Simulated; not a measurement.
# Bi2Fe2O6, LDA: a self-consistent calculation at fixed positions

Program: an electronic-structure code (development build), plane waves with its own PAW datasets. The cell matches entry 4501315 of the Crystallography Open Database, at 0.976 times its volume per atom.

## Input

Lengths are in Å, energies in eV and positions fractional. Keys for the starting density, mixing and convergence are left out.

```yaml
crystal:
  lattice:
    - [2.75893685, 1.59286886, 4.57384967]
    - [-2.75893685, 1.59286886, 4.57384967]
    - [0.0, -3.18574763, 4.57384967]
  atoms:
    - { symbol: Bi, position: [0.0006, 0.0006, 0.0006] }
    - { symbol: Bi, position: [0.5006, 0.5006, 0.5006] }
    - { symbol: Fe, position: [0.2207, 0.2207, 0.2207] }
    - { symbol: Fe, position: [0.7207, 0.7207, 0.7207] }
    - { symbol: O, position: [0.4017, 0.5261, 0.936] }
    - { symbol: O, position: [0.936, 0.4017, 0.5261] }
    - { symbol: O, position: [0.5261, 0.936, 0.4017] }
    - { symbol: O, position: [0.436, 0.0261, 0.9017] }
    - { symbol: O, position: [0.0261, 0.9017, 0.436] }
    - { symbol: O, position: [0.9017, 0.436, 0.0261] }
kpoints:
  mp_grid: { grid: [4, 4, 4], shift: [0.0, 0.0, 0.0] }
magnetization:
  spin_polarized: false
scf:
  occupations: { method: gaussian, width: 0.2611 }
  lower_state_search: "off"
hamiltonian:
  pseudopotentials: { kind: paw }
  xc: lda
basis:
  ecutwfc: 420
```

## Result

- Free energy: -36339.2296 eV per cell, -3633.9230 eV per atom (its zero depends on the PAW datasets)
- Energy extrapolated to zero smearing: -36339.0537 eV per cell
- Valence electrons: 98
- k-points at the start of the run: 13
- Spin: not polarised

Electrons near each atom are the smooth valence density's integral over a sphere (radii in Å: Bi 1.40, Fe 1.40, O 0.95). The spheres may overlap, only waves up to 11 Å⁻¹ are summed, and the values aren't ionic charges.

| Atom | Electrons |
|---|---|
| Bi 1 | 12.69 |
| Bi 2 | 12.69 |
| Fe 3 | 16.30 |
| Fe 4 | 16.30 |
| O 5 | 5.61 |
| O 6 | 5.61 |
| O 7 | 5.61 |
| O 8 | 5.61 |
| O 9 | 5.61 |
| O 10 | 5.61 |

Long-wave Fourier components of the smooth valence density, as its integral over the cell times exp(-iG·r), in electrons:

| h k l | d, Å | Re | Im |
|---|---|---|---|
| 0 1 1 | 3.921 | -10.3 | -15.9 |
| 1 0 1 | 3.921 | -10.3 | -15.9 |
| 1 1 0 | 3.921 | -10.3 | -15.9 |
| 2 1 1 | 2.787 | 25.8 | 8.69 |
| 1 2 1 | 2.787 | 25.8 | 8.69 |
| 1 1 2 | 2.787 | 25.8 | 8.69 |
| 1 -1 0 | 2.759 | 26.6 | 0.00 |
| 0 1 -1 | 2.759 | 26.6 | 0.00 |
| 1 0 -1 | 2.759 | 26.6 | 0.00 |
| 0 2 1 | 2.362 | 8.07 | -6.95 |
| 2 0 1 | 2.362 | -8.07 | 6.95 |
| 2 1 0 | 2.362 | 8.07 | -6.95 |
| 1 0 2 | 2.362 | 8.07 | -6.95 |
| 1 2 0 | 2.362 | -8.07 | 6.95 |

This state isn't known to be the ground state.
